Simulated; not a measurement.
# O8Ga2P2, r2SCAN: a self-consistent calculation at fixed positions

Program: an electronic-structure code (development build), plane waves with its own PAW datasets. The cell matches entry 1532560 of the Crystallography Open Database, at 0.993 times its volume per atom.

## Input

Lengths are in Å, energies in eV and positions fractional. Keys for the starting density, mixing and convergence are left out.

```yaml
crystal:
  lattice:
    - [3.48501501, 3.47244669, 0.0]
    - [3.48501501, -3.47244669, 0.0]
    - [0.0, 0.0, -6.86010711]
  atoms:
    - { symbol: O, position: [0.228, 0.176, 0.813] }
    - { symbol: O, position: [0.772, 0.824, 0.313] }
    - { symbol: O, position: [0.176, 0.228, 0.187] }
    - { symbol: O, position: [0.824, 0.772, 0.687] }
    - { symbol: O, position: [0.612, 0.27, 0.031] }
    - { symbol: O, position: [0.388, 0.73, 0.531] }
    - { symbol: O, position: [0.27, 0.612, 0.969] }
    - { symbol: O, position: [0.73, 0.388, 0.469] }
    - { symbol: Ga, position: [0.186, 0.814, 0.75] }
    - { symbol: Ga, position: [0.814, 0.186, 0.25] }
    - { symbol: P, position: [0.316, 0.316, 0.0] }
    - { symbol: P, position: [0.684, 0.684, 0.5] }
kpoints:
  mp_grid: { grid: [4, 4, 3], shift: [0.5, 0.5, 0.0] }
magnetization:
  spin_polarized: false
scf:
  occupations: { method: fermi_dirac }
  lower_state_search: "off"
hamiltonian:
  pseudopotentials: { kind: paw }
  xc: r2scan
basis:
  ecutwfc: 500
```

## Result

- Free energy: -13653.9910 eV per cell, -1137.8326 eV per atom (its zero depends on the PAW datasets)
- Energy extrapolated to zero smearing: -13653.9910 eV per cell
- Valence electrons: 84
- k-points at the start of the run: 12
- Spin: not polarised

Electrons near each atom are the smooth valence density's integral over a sphere (radii in Å: O 0.95, Ga 1.40, P 1.39). The spheres may overlap, only waves up to 11 Å⁻¹ are summed, and the values aren't ionic charges.

| Atom | Electrons |
|---|---|
| O 1 | 5.98 |
| O 2 | 5.98 |
| O 3 | 5.98 |
| O 4 | 5.98 |
| O 5 | 6.02 |
| O 6 | 6.02 |
| O 7 | 6.02 |
| O 8 | 6.02 |
| Ga 9 | 13.14 |
| Ga 10 | 13.14 |
| P 11 | 10.50 |
| P 12 | 10.50 |

Long-wave Fourier components of the smooth valence density, as its integral over the cell times exp(-iG·r), in electrons:

| h k l | d, Å | Re | Im |
|---|---|---|---|
| 0 1 0 | 4.920 | 2.65 | 0.00 |
| 1 0 0 | 4.920 | 2.65 | 0.00 |
| 0 1 1 | 3.998 | -22.6 | -15.4 |
| 0 1 -1 | 3.998 | 22.6 | -15.4 |
| 1 0 1 | 3.998 | 22.6 | -15.4 |
| 1 0 -1 | 3.998 | -22.6 | -15.4 |
| 1 1 0 | 3.485 | 14.7 | 0.00 |
| 1 -1 0 | 3.472 | -1.59 | 0.00 |
| 0 0 2 | 3.430 | -10.8 | 0.00 |
| 1 1 1 | 3.107 | 0.00 | 10.5 |
| 1 1 -1 | 3.107 | 0.00 | 10.5 |
| 1 -1 1 | 3.098 | 15.5 | 0.00 |
| 1 -1 -1 | 3.098 | -15.5 | 0.00 |
| 0 1 2 | 2.814 | -18.6 | -0.20 |

This state isn't known to be the ground state.
